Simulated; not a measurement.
# Ti2C2O6, a composed functional: a self-consistent calculation at fixed positions

Program: an electronic-structure code (development build), plane waves with its own PAW datasets. The cell is a known structure type with other elements put in, at an estimated volume. It was generated, and needn't be a real material.

## Input

Lengths are in Å, energies in eV and positions fractional. Keys for the starting density, mixing and convergence are left out.

```yaml
crystal:
  lattice:
    - [4.88402916, 0.0, 0.0]
    - [-2.44201458, 4.22969317, 0.0]
    - [-2.44201458, 1.40989738, 5.33820274]
  atoms:
    - { symbol: Ti, position: [0.0, 0.0, 0.0] }
    - { symbol: Ti, position: [0.5, 0.5, 0.5] }
    - { symbol: C, position: [0.25, 0.75, 0.75] }
    - { symbol: C, position: [0.75, 0.25, 0.25] }
    - { symbol: O, position: [0.5192, 0.75, 0.75] }
    - { symbol: O, position: [0.25, 0.0192, 0.75] }
    - { symbol: O, position: [0.9808, 0.4808, 0.75] }
    - { symbol: O, position: [0.4808, 0.25, 0.25] }
    - { symbol: O, position: [0.75, 0.9808, 0.25] }
    - { symbol: O, position: [0.0192, 0.5192, 0.25] }
kpoints:
  mp_grid: { grid: [5, 5, 4], shift: [0.5, 0.5, 0.0] }
magnetization:
  spin_polarized: false
scf:
  occupations: { method: fermi_dirac }
  lower_state_search: "off"
hamiltonian:
  pseudopotentials: { kind: paw }
  xc: { exchange: pbe, correlation: none }
basis:
  ecutwfc: 420
```

## Result

- Free energy: -8798.4655 eV per cell, -879.8466 eV per atom (its zero depends on the PAW datasets)
- Energy extrapolated to zero smearing: -8798.2123 eV per cell
- Valence electrons: 68
- k-points at the start of the run: 33
- Spin: not polarised

Electrons near each atom are the smooth valence density's integral over a sphere (radii in Å: Ti 1.40, C 1.06, O 0.95). The spheres may overlap, only waves up to 11 Å⁻¹ are summed, and the values aren't ionic charges.

| Atom | Electrons |
|---|---|
| Ti 1 | 10.73 |
| Ti 2 | 10.73 |
| C 3 | 5.64 |
| C 4 | 5.64 |
| O 5 | 5.93 |
| O 6 | 5.93 |
| O 7 | 5.93 |
| O 8 | 5.93 |
| O 9 | 5.93 |
| O 10 | 5.93 |

Long-wave Fourier components of the smooth valence density, as its integral over the cell times exp(-iG·r), in electrons:

| h k l | d, Å | Re | Im |
|---|---|---|---|
| 1 0 -1 | 3.740 | 4.31 | 0.00 |
| 1 -1 0 | 3.740 | 4.31 | 0.00 |
| 0 1 1 | 3.740 | 4.31 | 0.00 |
| 0 1 -1 | 2.908 | 24.7 | 0.00 |
| 1 0 1 | 2.908 | 24.7 | 0.00 |
| 1 -1 -2 | 2.908 | 24.7 | 0.00 |
| 0 0 2 | 2.669 | -14.8 | 0.00 |
| 2 -1 -1 | 2.442 | 6.05 | 0.00 |
| 1 1 0 | 2.442 | 6.05 | 0.00 |
| 1 -2 -1 | 2.442 | 6.05 | 0.00 |
| 1 1 1 | 2.221 | 15.4 | 0.00 |
| 1 1 -1 | 2.221 | -15.4 | 0.00 |
| 1 -2 0 | 2.221 | 15.4 | 0.00 |
| 1 -2 -2 | 2.221 | -15.4 | 0.00 |

This state isn't known to be the ground state.
